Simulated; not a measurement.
# Sn8Ta2In2, r2SCAN: a self-consistent calculation at fixed positions

Program: an electronic-structure code (development build), plane waves with its own PAW datasets. The cell is a known structure type with other elements put in, at an estimated volume. It was generated, and needn't be a real material.

## Input

Lengths are in Å, energies in eV and positions fractional. Keys for the starting density, mixing and convergence are left out.

```yaml
crystal:
  lattice:
    - [6.033463, 0.0, 0.0]
    - [0.0, 7.213712, 0.0]
    - [-0.16021, 0.0, 6.439795]
  atoms:
    - { symbol: Sn, position: [0.23977, 0.11908, 0.59863] }
    - { symbol: Sn, position: [0.76023, 0.11908, 0.90137] }
    - { symbol: Sn, position: [0.76023, 0.88092, 0.40137] }
    - { symbol: Sn, position: [0.23977, 0.88092, 0.09863] }
    - { symbol: Sn, position: [0.28482, 0.39701, 0.06319] }
    - { symbol: Sn, position: [0.71518, 0.39701, 0.43681] }
    - { symbol: Sn, position: [0.71518, 0.60299, 0.93681] }
    - { symbol: Sn, position: [0.28482, 0.60299, 0.56319] }
    - { symbol: Ta, position: [0.5, 0.67397, 0.25] }
    - { symbol: Ta, position: [0.5, 0.32603, 0.75] }
    - { symbol: In, position: [0.0, 0.17845, 0.25] }
    - { symbol: In, position: [0.0, 0.82155, 0.75] }
kpoints:
  mp_grid: { grid: [3, 3, 3], shift: [0.5, 0.0, 0.0] }
magnetization:
  spin_polarized: false
scf:
  occupations: { method: fermi_dirac, width: 0.0178 }
  lower_state_search: "off"
hamiltonian:
  pseudopotentials: { kind: paw }
  xc: r2scan
basis:
  ecutwfc: 500
```

## Result

- Free energy: -79407.3879 eV per cell, -6617.2823 eV per atom (its zero depends on the PAW datasets)
- Energy extrapolated to zero smearing: -79407.3860 eV per cell
- Valence electrons: 164
- k-points at the start of the run: 10
- Spin: not polarised

Electrons near each atom are the smooth valence density's integral over a sphere (radii in Å: Sn 1.40, Ta 1.40, In 1.40). The spheres may overlap, only waves up to 11 Å⁻¹ are summed, and the values aren't ionic charges.

| Atom | Electrons |
|---|---|
| Sn 1 | 12.53 |
| Sn 2 | 12.53 |
| Sn 3 | 12.53 |
| Sn 4 | 12.53 |
| Sn 5 | 12.53 |
| Sn 6 | 12.53 |
| Sn 7 | 12.53 |
| Sn 8 | 12.53 |
| Ta 9 | 12.09 |
| Ta 10 | 12.09 |
| In 11 | 11.92 |
| In 12 | 11.92 |

Long-wave Fourier components of the smooth valence density, as its integral over the cell times exp(-iG·r), in electrons:

| h k l | d, Å | Re | Im |
|---|---|---|---|
| 0 1 0 | 7.214 | -3.74 | 0.00 |
| 1 0 0 | 6.032 | -6.92 | 0.00 |
| 0 1 1 | 4.804 | 6.32 | 0.00 |
| 0 1 -1 | 4.804 | -6.32 | 0.00 |
| 1 1 0 | 4.627 | 27.1 | 0.00 |
| 1 -1 0 | 4.627 | 27.1 | 0.00 |
| 1 1 -1 | 3.792 | 28.8 | 0.00 |
| 1 -1 -1 | 3.792 | -28.8 | 0.00 |
| 1 1 1 | 3.724 | -27.7 | 0.00 |
| 1 -1 1 | 3.724 | 27.7 | 0.00 |
| 0 2 0 | 3.607 | -7.34 | 0.00 |
| 0 0 2 | 3.220 | 4.75 | 0.00 |
| 0 2 1 | 3.147 | 8.31 | 0.00 |
| 0 2 -1 | 3.147 | -8.31 | 0.00 |

This state isn't known to be the ground state.
